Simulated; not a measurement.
# S2NaCr, a composed functional: a self-consistent calculation at fixed positions

Program: an electronic-structure code (development build), plane waves with its own PAW datasets. The cell is a crystal's, with a point defect. It was generated, and needn't be a real material.

## Input

Lengths are in Å, energies in eV and positions fractional. Keys for the starting density, mixing and convergence are left out.

```yaml
crystal:
  lattice:
    - [-0.00518, -1.736155, 2.89366]
    - [0.866614, -3.286278, -0.02788]
    - [6.945144, 0.104176, 0.051215]
  atoms:
    - { symbol: S, position: [0.988254, 0.992527, 0.007402], spin: 0.0 }
    - { symbol: Na, position: [0.502542, 0.999561, 0.500319], spin: 0.0 }
    - { symbol: S, position: [0.259691, 0.455032, 0.798766], spin: 0.0 }
    - { symbol: Cr, position: [0.763605, 0.517227, 0.220164], spin: 3.0 }
kpoints:
  mp_grid: { grid: [4, 4, 2], shift: [0, 0, 0] }
magnetization:
  spin_polarized: true
scf:
  occupations: { method: cold, width: 0.0984 }
hamiltonian:
  pseudopotentials: { kind: paw }
  xc: { exchange: pbe, correlation: pbe, exx: { coeff: 0.152 } }
basis:
  ecutwfc: 420
```

## Result

The hybrid ran on the mesh above. Its free energy and density were then corrected to a 6×6×3 mesh, by adding the change that a PBE run showed between the two meshes.

- Free energy: -6666.1296 eV per cell, -1666.5324 eV per atom (its zero depends on the PAW datasets)
- Valence electrons: 35
- k-points at the start of the run: 20
- Spin: collinear
- Total spin moment of the cell: about 3.4 μB

Electrons near each atom are the smooth valence density's integral over a sphere (radii in Å: S 1.32, Na 1.40, Cr 1.40). The spheres may overlap, only waves up to 11 Å⁻¹ are summed, and the values aren't ionic charges. The spin moments are the program's own, from other spheres that don't overlap.

| Atom | Electrons | Spin moment, μB |
|---|---|---|
| S 1 | 5.50 | -0.03 |
| Na 2 | 8.52 | 0.06 |
| S 3 | 5.31 | 0.25 |
| Cr 4 | 13.25 | 3.47 |

Long-wave Fourier components of the smooth valence density, as the integral over the cell of the density times exp(-iG·r), in electrons:

| h k l | d, Å | Re | Im |
|---|---|---|---|
| 0 0 1 | 6.673 | 0.68 | -7.84 |
| 0 0 2 | 3.337 | -1.98 | -2.49 |
| 0 1 1 | 2.928 | -4.90 | 6.70 |
| 1 0 0 | 2.912 | -3.49 | 6.97 |
| 1 1 0 | 2.894 | -6.46 | -6.21 |
| 0 1 0 | 2.846 | -2.46 | 0.57 |
| 1 0 -1 | 2.820 | -2.19 | 2.19 |
| 1 1 1 | 2.803 | -2.53 | 0.21 |
| 0 1 2 | 2.541 | 17.7 | 1.51 |
| 1 0 1 | 2.539 | 18.0 | 0.12 |
| 1 1 -1 | 2.529 | 17.2 | -1.93 |
| 0 1 -1 | 2.390 | -7.64 | -6.14 |
| 1 0 -2 | 2.368 | -8.79 | -5.39 |
| 1 1 2 | 2.356 | -6.44 | 6.46 |

This state isn't known to be the ground state. The atoms' spin moments are those before the correction to the finer mesh. A hybrid can settle in a wrong state on a partly filled d or f shell, so these values are doubtful.
